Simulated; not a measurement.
# Sn4Ga2Nb10, r2SCAN: a self-consistent calculation at fixed positions

Program: an electronic-structure code (development build), plane waves with its own PAW datasets. The cell matches entry 2020043 of the Crystallography Open Database, at 0.993 times its volume per atom.

## Input

Lengths are in Å, energies in eV and positions fractional. Keys for the starting density, mixing and convergence are left out.

```yaml
crystal:
  lattice:
    - [-5.28087901, 5.28087901, 2.58257232]
    - [5.28087901, -5.28087901, 2.58257232]
    - [5.28087901, 5.28087901, -2.58257232]
  atoms:
    - { symbol: Sn, position: [0.668, 0.168, 0.836] }
    - { symbol: Sn, position: [0.168, 0.332, 0.5] }
    - { symbol: Sn, position: [0.332, 0.832, 0.164] }
    - { symbol: Sn, position: [0.832, 0.668, 0.5] }
    - { symbol: Ga, position: [0.25, 0.25, 0.0] }
    - { symbol: Ga, position: [0.75, 0.75, 0.0] }
    - { symbol: Nb, position: [0.75, 0.25, 0.5] }
    - { symbol: Nb, position: [0.25, 0.75, 0.5] }
    - { symbol: Nb, position: [0.2204, 0.0724, 0.2928] }
    - { symbol: Nb, position: [0.0724, 0.7796, 0.852] }
    - { symbol: Nb, position: [0.7796, 0.9276, 0.7072] }
    - { symbol: Nb, position: [0.9276, 0.2204, 0.148] }
    - { symbol: Nb, position: [0.2796, 0.5724, 0.852] }
    - { symbol: Nb, position: [0.4276, 0.2796, 0.7072] }
    - { symbol: Nb, position: [0.7204, 0.4276, 0.148] }
    - { symbol: Nb, position: [0.5724, 0.7204, 0.2928] }
kpoints:
  mp_grid: { grid: [4, 4, 3], shift: [0.0, 0.0, 0.5] }
magnetization:
  spin_polarized: false
scf:
  occupations: { method: fermi_dirac, width: 0.0638 }
  lower_state_search: "off"
hamiltonian:
  pseudopotentials: { kind: paw }
  xc: r2scan
basis:
  ecutwfc: 500
```

## Result

- Free energy: -77376.2328 eV per cell, -4836.0146 eV per atom (its zero depends on the PAW datasets)
- Energy extrapolated to zero smearing: -77376.1699 eV per cell
- Valence electrons: 212
- k-points at the start of the run: 17
- Spin: not polarised

Electrons near each atom are the smooth valence density's integral over a sphere (radii in Å: Sn 1.40, Ga 1.40, Nb 1.40). The spheres may overlap, only waves up to 11 Å⁻¹ are summed, and the values aren't ionic charges.

| Atom | Electrons |
|---|---|
| Sn 1 | 12.69 |
| Sn 2 | 12.69 |
| Sn 3 | 12.69 |
| Sn 4 | 12.69 |
| Ga 5 | 12.57 |
| Ga 6 | 12.57 |
| Nb 7 | 11.53 |
| Nb 8 | 11.53 |
| Nb 9 | 11.30 |
| Nb 10 | 11.30 |
| Nb 11 | 11.30 |
| Nb 12 | 11.30 |
| Nb 13 | 11.30 |
| Nb 14 | 11.30 |
| Nb 15 | 11.30 |
| Nb 16 | 11.30 |

Long-wave Fourier components of the smooth valence density, as its integral over the cell times exp(-iG·r), in electrons:

| h k l | d, Å | Re | Im |
|---|---|---|---|
| 0 0 1 | 7.468 | 4.23 | 0.00 |
| 1 -1 0 | 7.468 | 4.22 | 0.00 |
| 1 -1 1 | 5.281 | 6.78 | 0.00 |
| 1 -1 -1 | 5.281 | 6.78 | 0.00 |
| 0 0 2 | 3.734 | 8.82 | 0.00 |
| 2 -2 0 | 3.734 | 8.83 | 0.00 |
| 0 1 1 | 3.486 | 8.05 | 0.00 |
| 0 1 -2 | 3.486 | -8.05 | 0.00 |
| 1 0 1 | 3.486 | -8.05 | 0.00 |
| 1 0 -2 | 3.486 | 8.05 | 0.00 |
| 1 -2 0 | 3.486 | -8.05 | 0.00 |
| 1 -2 1 | 3.486 | 8.05 | 0.00 |
| 2 -1 0 | 3.486 | 8.05 | 0.00 |
| 2 -1 -1 | 3.486 | -8.05 | 0.00 |

This state isn't known to be the ground state.
